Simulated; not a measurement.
# Tm4Al2Cd, a composed functional: a self-consistent calculation at fixed positions

Program: an electronic-structure code (development build), plane waves with its own PAW datasets. The cell is a known structure type with other elements put in, at an estimated volume. It was generated, and needn't be a real material.

## Input

Lengths are in Å, energies in eV and positions fractional. Keys for the starting density, mixing and convergence are left out.

```yaml
crystal:
  lattice:
    - [0.0, 5.750765, 0.0]
    - [5.750765, 0.0, 0.0]
    - [2.875382, 2.875382, -5.343498]
  atoms:
    - { symbol: Tm, position: [0.405, 0.405, 0.73] }
    - { symbol: Tm, position: [0.595, 0.135, 0.27] }
    - { symbol: Tm, position: [0.865, 0.865, 0.73] }
    - { symbol: Tm, position: [0.135, 0.595, 0.27] }
    - { symbol: Al, position: [0.75, 0.25, 0.5] }
    - { symbol: Al, position: [0.5, 0.5, 0.0] }
    - { symbol: Cd, position: [0.0, 0.0, 0.0] }
kpoints:
  mp_grid: { grid: [4, 4, 4], shift: [0.0, 0.0, 0.5] }
magnetization:
  spin_polarized: false
scf:
  occupations: { method: fermi_dirac }
  lower_state_search: "off"
hamiltonian:
  pseudopotentials: { kind: paw }
  xc: { exchange: pbe, correlation: none }
basis:
  ecutwfc: 420
```

## Result

- Free energy: -60421.0139 eV per cell, -8631.5734 eV per atom (its zero depends on the PAW datasets)
- Energy extrapolated to zero smearing: -60420.3778 eV per cell
- Valence electrons: 118
- k-points at the start of the run: 12
- Spin: not polarised

Electrons near each atom are the smooth valence density's integral over a sphere (radii in Å: Tm 1.40, Al 1.40, Cd 1.40). The spheres may overlap, only waves up to 11 Å⁻¹ are summed, and the values aren't ionic charges.

| Atom | Electrons |
|---|---|
| Tm 1 | 21.25 |
| Tm 2 | 21.25 |
| Tm 3 | 21.25 |
| Tm 4 | 21.25 |
| Al 5 | 2.77 |
| Al 6 | 2.88 |
| Cd 7 | 19.15 |

Long-wave Fourier components of the smooth valence density, as its integral over the cell times exp(-iG·r), in electrons:

| h k l | d, Å | Re | Im |
|---|---|---|---|
| 0 0 1 | 5.343 | 7.52 | 0.00 |
| 0 1 0 | 5.064 | 8.76 | -1.96 |
| 0 1 1 | 5.064 | 8.76 | 1.96 |
| 1 0 0 | 5.064 | 8.76 | 1.96 |
| 1 0 1 | 5.064 | 8.76 | -1.96 |
| 1 -1 0 | 4.066 | 17.1 | 0.00 |
| 1 1 1 | 4.066 | 17.1 | 0.00 |
| 1 -1 1 | 3.236 | 15.5 | 64.0 |
| 1 -1 -1 | 3.236 | 15.5 | -64.0 |
| 1 1 0 | 3.236 | 15.5 | 64.0 |
| 1 1 2 | 3.236 | 15.5 | -64.0 |
| 0 1 2 | 3.028 | 19.5 | -0.67 |
| 0 1 -1 | 3.028 | 19.5 | 0.67 |
| 1 0 2 | 3.028 | 19.5 | 0.67 |

This state isn't known to be the ground state.
